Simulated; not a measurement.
# Ba2VBrF2, a composed functional: a self-consistent calculation at fixed positions

Program: an electronic-structure code (development build), plane waves with its own PAW datasets. The cell is a known structure type with other elements put in, at an estimated volume. It was generated, and needn't be a real material.

## Input

Lengths are in Å, energies in eV and positions fractional. Keys for the starting density, mixing and convergence are left out.

```yaml
crystal:
  lattice:
    - [4.32942, 0.0, 0.0]
    - [-2.16471, 3.749393, 0.0]
    - [-2.16471, 1.249798, 9.916566]
  atoms:
    - { symbol: Ba, position: [0.7475, 0.2525, 0.2425] }
    - { symbol: Ba, position: [0.2525, 0.7475, 0.7575] }
    - { symbol: V, position: [0.5, 0.5, 0.5], spin: 2.0 }
    - { symbol: Br, position: [0.0, 0.0, 0.0] }
    - { symbol: F, position: [0.439, 0.561, 0.317] }
    - { symbol: F, position: [0.561, 0.439, 0.683] }
kpoints:
  mp_grid: { grid: [3, 3, 1], shift: [0, 0, 0] }
magnetization:
  spin_polarized: true
scf:
  occupations: { method: fermi_dirac }
hamiltonian:
  pseudopotentials: { kind: paw }
  xc:
    exchange: pbe
    correlation: pbe
    exx: [{ coeff: 0.18, omega: 1.198 }, { coeff: 0.096 }]
basis:
  ecutwfc: 420
```

## Result

The hybrid ran on the mesh above. Its free energy and density were then corrected to a 5×5×2 mesh, by adding the change that a PBE run showed between the two meshes.

- Free energy: -19222.6554 eV per cell, -3203.7759 eV per atom (its zero depends on the PAW datasets)
- Valence electrons: 54
- k-points at the start of the run: 4
- Spin: collinear
- Total spin moment of the cell: about 1.9 μB

Electrons near each atom are the smooth valence density's integral over a sphere (radii in Å: Ba 1.40, V 1.40, Br 1.40, F 0.96). The spheres may overlap, only waves up to 11 Å⁻¹ are summed, and the values aren't ionic charges. The spin moments are the program's own, from other spheres that don't overlap.

| Atom | Electrons | Spin moment, μB |
|---|---|---|
| Ba 1 | 7.39 | -0.04 |
| Ba 2 | 7.39 | -0.04 |
| V 3 | 12.63 | 1.83 |
| Br 4 | 6.11 | -0.01 |
| F 5 | 6.82 | -0.01 |
| F 6 | 6.82 | -0.01 |

Long-wave Fourier components of the smooth valence density, as its integral over the cell times exp(-iG·r), in electrons:

| h k l | d, Å | Re | Im |
|---|---|---|---|
| 0 0 1 | 9.917 | -10.8 | 0.00 |
| 0 0 2 | 4.958 | -5.08 | 0.00 |
| 0 1 0 | 3.720 | -16.6 | 0.00 |
| 1 0 0 | 3.720 | -16.6 | 0.00 |
| 1 -1 -1 | 3.720 | -16.6 | 0.00 |
| 0 1 1 | 3.636 | 12.4 | 0.00 |
| 1 0 -1 | 3.636 | 12.4 | 0.00 |
| 1 -1 0 | 3.636 | 12.5 | 0.00 |
| 0 1 -1 | 3.348 | 20.9 | 0.00 |
| 1 0 1 | 3.348 | 20.9 | 0.00 |
| 1 -1 -2 | 3.348 | 20.9 | 0.00 |
| 0 0 3 | 3.305 | 4.08 | 0.00 |
| 1 -1 1 | 3.172 | -2.35 | 0.00 |
| 0 1 2 | 3.172 | -2.25 | 0.00 |

This state isn't known to be the ground state.
